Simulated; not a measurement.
# SnRb2I6, PBE: a self-consistent calculation at fixed positions

Program: an electronic-structure code (development build), plane waves with its own PAW datasets. The cell is a slab in vacuum. It was generated, and needn't be a real material.

## Input

Lengths are in Å, energies in eV and positions fractional. Keys for the starting density, mixing and convergence are left out.

```yaml
crystal:
  lattice:
    - [14.535633, 0.0, 0.0]
    - [-2.382955, -8.137246, 0.0]
    - [0.0, 0.0, 10.643574]
  atoms:
    - { symbol: Sn, position: [0.773705, 0.14379, 0.162152] }
    - { symbol: Rb, position: [0.144939, 0.331217, 0.063668] }
    - { symbol: Rb, position: [0.406303, 0.954039, 0.230915] }
    - { symbol: I, position: [0.899194, 0.456612, 0.251432] }
    - { symbol: I, position: [0.415221, 0.451346, 0.251688] }
    - { symbol: I, position: [0.634907, 0.793113, 0.089976] }
    - { symbol: I, position: [0.139963, 0.806345, 0.072259] }
    - { symbol: I, position: [0.899077, 0.951729, 0.245876] }
    - { symbol: I, position: [0.635088, 0.312621, 0.07471] }
kpoints:
  mp_grid: { grid: [2, 3, 1], shift: [0.5, 0.5, 0.0] }
magnetization:
  spin_polarized: false
scf:
  occupations: { method: fermi_dirac }
  lower_state_search: "off"
hamiltonian:
  pseudopotentials: { kind: paw }
  xc: pbe
basis:
  ecutwfc: 420
```

## Result

- Free energy: -57641.1811 eV per cell, -6404.5757 eV per atom (its zero depends on the PAW datasets)
- Energy extrapolated to zero smearing: -57641.0682 eV per cell
- Valence electrons: 134
- k-points at the start of the run: 3
- Spin: not polarised

Electrons near each atom are the smooth valence density's integral over a sphere (radii in Å: Sn 1.40, Rb 1.40, I 1.40). The spheres may overlap, only waves up to 11 Å⁻¹ are summed, and the values aren't ionic charges.

| Atom | Electrons |
|---|---|
| Sn 1 | 11.95 |
| Rb 2 | 7.41 |
| Rb 3 | 7.41 |
| I 4 | 15.02 |
| I 5 | 15.02 |
| I 6 | 14.99 |
| I 7 | 15.04 |
| I 8 | 15.02 |
| I 9 | 15.01 |

Long-wave Fourier components of the smooth valence density, as its integral over the cell times exp(-iG·r), in electrons:

| h k l | d, Å | Re | Im |
|---|---|---|---|
| 1 0 0 | 13.950 | 1.21 | 25.3 |
| 0 0 1 | 10.644 | 58.3 | -94.5 |
| 1 0 1 | 8.462 | 16.7 | 7.22 |
| 1 0 -1 | 8.462 | -25.1 | 13.2 |
| 0 1 0 | 8.137 | -0.26 | -2.96 |
| 1 -1 0 | 8.087 | -3.55 | 2.30 |
| 2 0 0 | 6.975 | -0.79 | 0.38 |
| 0 1 1 | 6.465 | 0.40 | 3.68 |
| 0 1 -1 | 6.465 | 10.2 | 1.56 |
| 1 -1 1 | 6.439 | -2.31 | -3.18 |
| 1 -1 -1 | 6.439 | -14.0 | -2.41 |
| 1 1 0 | 6.300 | 23.4 | 14.1 |
| 2 -1 0 | 6.231 | -24.2 | -10.8 |
| 2 0 1 | 5.834 | 13.9 | -46.9 |

This state isn't known to be the ground state.
